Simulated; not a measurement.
# As2Al2N9Cs2, r2SCAN: a self-consistent calculation at fixed positions

Program: an electronic-structure code (development build), plane waves with its own PAW datasets. The cell is a known structure type with other elements put in, at an estimated volume, with no exact symmetry. It was generated, and needn't be a real material.

## Input

Lengths are in Å, energies in eV and positions fractional. Keys for the starting density, mixing and convergence are left out.

```yaml
crystal:
  lattice:
    - [7.19265982, 0.00502149, 0.06986691]
    - [-0.73301316, 8.14027406, -0.01576211]
    - [-1.52453851, -1.63939242, 4.5643155]
  atoms:
    - { symbol: As, position: [0.849149, 0.271502, 0.118476] }
    - { symbol: As, position: [0.153201, 0.710289, 0.874216] }
    - { symbol: Al, position: [0.717104, 0.461119, 0.674815] }
    - { symbol: Al, position: [0.286792, 0.534439, 0.348085] }
    - { symbol: "N", position: [0.789338, 0.282925, 0.44511] }
    - { symbol: "N", position: [0.202535, 0.728219, 0.579163] }
    - { symbol: "N", position: [0.771245, 0.103239, 0.876837] }
    - { symbol: "N", position: [0.229644, 0.889003, 0.121263] }
    - { symbol: "N", position: [0.759493, 0.431056, 0.042497] }
    - { symbol: "N", position: [0.234732, 0.559587, 0.947044] }
    - { symbol: "N", position: [0.915141, 0.673775, 0.787075] }
    - { symbol: "N", position: [0.094495, 0.32235, 0.193939] }
    - { symbol: "N", position: [0.49893, 0.497658, 0.510701] }
    - { symbol: Cs, position: [0.681517, 0.86511, 0.270395] }
    - { symbol: Cs, position: [0.29609, 0.147398, 0.703226] }
kpoints:
  mp_grid: { grid: [3, 3, 4], shift: [0.0, 0.0, 0.0] }
magnetization:
  spin_polarized: false
scf:
  occupations: { method: gaussian, width: 0.056 }
  lower_state_search: "off"
hamiltonian:
  pseudopotentials: { kind: paw }
  xc: r2scan
basis:
  ecutwfc: 500
```

## Result

- Free energy: -25625.5601 eV per cell, -1708.3707 eV per atom (its zero depends on the PAW datasets)
- Energy extrapolated to zero smearing: -25625.5461 eV per cell
- Valence electrons: 99
- k-points at the start of the run: 19
- Spin: not polarised

Electrons near each atom are the smooth valence density's integral over a sphere (radii in Å: As 1.40, Al 1.40, N 1.02, Cs 1.40). The spheres may overlap, only waves up to 11 Å⁻¹ are summed, and the values aren't ionic charges.

| Atom | Electrons |
|---|---|
| As 1 | 17.58 |
| As 2 | 18.24 |
| Al 3 | 3.98 |
| Al 4 | 3.71 |
| N 5 | 4.84 |
| N 6 | 4.93 |
| N 7 | 5.27 |
| N 8 | 5.02 |
| N 9 | 5.08 |
| N 10 | 5.28 |
| N 11 | 5.00 |
| N 12 | 4.94 |
| N 13 | 5.03 |
| Cs 14 | 6.69 |
| Cs 15 | 6.69 |

Long-wave Fourier components of the smooth valence density, as its integral over the cell times exp(-iG·r), in electrons:

| h k l | d, Å | Re | Im |
|---|---|---|---|
| 0 1 0 | 7.662 | -12.4 | -0.89 |
| 1 0 0 | 6.753 | 17.4 | -0.64 |
| 1 -1 0 | 5.630 | -29.6 | 1.78 |
| 0 1 -1 | 4.688 | 14.4 | 1.99 |
| 1 1 0 | 4.644 | 21.5 | 0.99 |
| 0 0 1 | 4.577 | 18.4 | 1.75 |
| 1 0 -1 | 4.562 | 0.19 | -0.49 |
| 1 1 -1 | 4.334 | 25.8 | -0.20 |
| 0 2 0 | 3.831 | -21.4 | -1.24 |
| 1 -2 0 | 3.646 | -8.68 | 2.49 |
| 1 -1 -1 | 3.605 | -33.6 | 3.07 |
| 0 2 -1 | 3.596 | -33.8 | -0.90 |
| 1 -1 1 | 3.500 | -3.05 | 1.73 |
| 0 1 1 | 3.450 | -17.0 | -2.03 |

This state isn't known to be the ground state.
